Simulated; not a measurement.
# Rb3Ga9, a composed functional: a self-consistent calculation at fixed positions

Program: an electronic-structure code (development build), plane waves with its own PAW datasets. The cell is a known structure type with other elements put in, at an estimated volume. It was generated, and needn't be a real material.

## Input

Lengths are in Å, energies in eV and positions fractional. Keys for the starting density, mixing and convergence are left out.

```yaml
crystal:
  lattice:
    - [0.0, 6.335571, 0.0]
    - [6.335571, 0.0, 0.0]
    - [3.167785, 3.167785, -7.843403]
  atoms:
    - { symbol: Rb, position: [0.0, 0.0, 0.0] }
    - { symbol: Ga, position: [0.606, 0.299, 0.788] }
    - { symbol: Ga, position: [0.701, 0.394, 0.212] }
    - { symbol: Ga, position: [0.606, 0.913, 0.788] }
    - { symbol: Ga, position: [0.087, 0.394, 0.212] }
    - { symbol: Ga, position: [0.5, 0.5, 0.0] }
    - { symbol: Ga, position: [0.776, 0.562, 0.448] }
    - { symbol: Ga, position: [0.438, 0.224, 0.552] }
    - { symbol: Ga, position: [0.776, 0.99, 0.448] }
    - { symbol: Ga, position: [0.01, 0.224, 0.552] }
    - { symbol: Rb, position: [0.367, 0.867, 0.266] }
    - { symbol: Rb, position: [0.133, 0.633, 0.734] }
kpoints:
  mp_grid: { grid: [3, 3, 3], shift: [0.0, 0.0, 0.5] }
magnetization:
  spin_polarized: false
scf:
  occupations: { method: fermi_dirac }
  lower_state_search: "off"
hamiltonian:
  pseudopotentials: { kind: paw }
  xc: { exchange: pbe, correlation: pbe }
basis:
  ecutwfc: 420
```

## Result

- Free energy: -43851.0050 eV per cell, -3654.2504 eV per atom (its zero depends on the PAW datasets)
- Energy extrapolated to zero smearing: -43850.9753 eV per cell
- Valence electrons: 144
- k-points at the start of the run: 6
- Spin: not polarised

Electrons near each atom are the smooth valence density's integral over a sphere (radii in Å: Rb 1.40, Ga 1.40). The spheres may overlap, only waves up to 11 Å⁻¹ are summed, and the values aren't ionic charges.

| Atom | Electrons |
|---|---|
| Rb 1 | 7.47 |
| Ga 2 | 12.00 |
| Ga 3 | 12.00 |
| Ga 4 | 12.00 |
| Ga 5 | 12.00 |
| Ga 6 | 12.03 |
| Ga 7 | 11.94 |
| Ga 8 | 11.94 |
| Ga 9 | 11.94 |
| Ga 10 | 11.94 |
| Rb 11 | 7.48 |
| Rb 12 | 7.48 |

Long-wave Fourier components of the smooth valence density, as its integral over the cell times exp(-iG·r), in electrons:

| h k l | d, Å | Re | Im |
|---|---|---|---|
| 0 0 1 | 7.843 | -16.2 | 0.00 |
| 0 1 0 | 5.875 | -11.9 | -26.9 |
| 0 1 1 | 5.875 | -11.9 | 26.9 |
| 1 0 0 | 5.875 | -11.9 | 26.9 |
| 1 0 1 | 5.875 | -11.9 | -26.9 |
| 1 1 1 | 4.480 | -0.60 | 0.00 |
| 1 -1 0 | 4.480 | -0.60 | 0.00 |
| 0 1 2 | 4.033 | -11.3 | 4.86 |
| 0 1 -1 | 4.033 | -11.3 | -4.86 |
| 1 0 2 | 4.033 | -11.3 | -4.86 |
| 1 0 -1 | 4.033 | -11.3 | 4.86 |
| 0 0 2 | 3.922 | 1.14 | 0.00 |
| 1 1 0 | 3.890 | 4.53 | 0.00 |
| 1 1 2 | 3.890 | 4.53 | 0.00 |

This state isn't known to be the ground state.
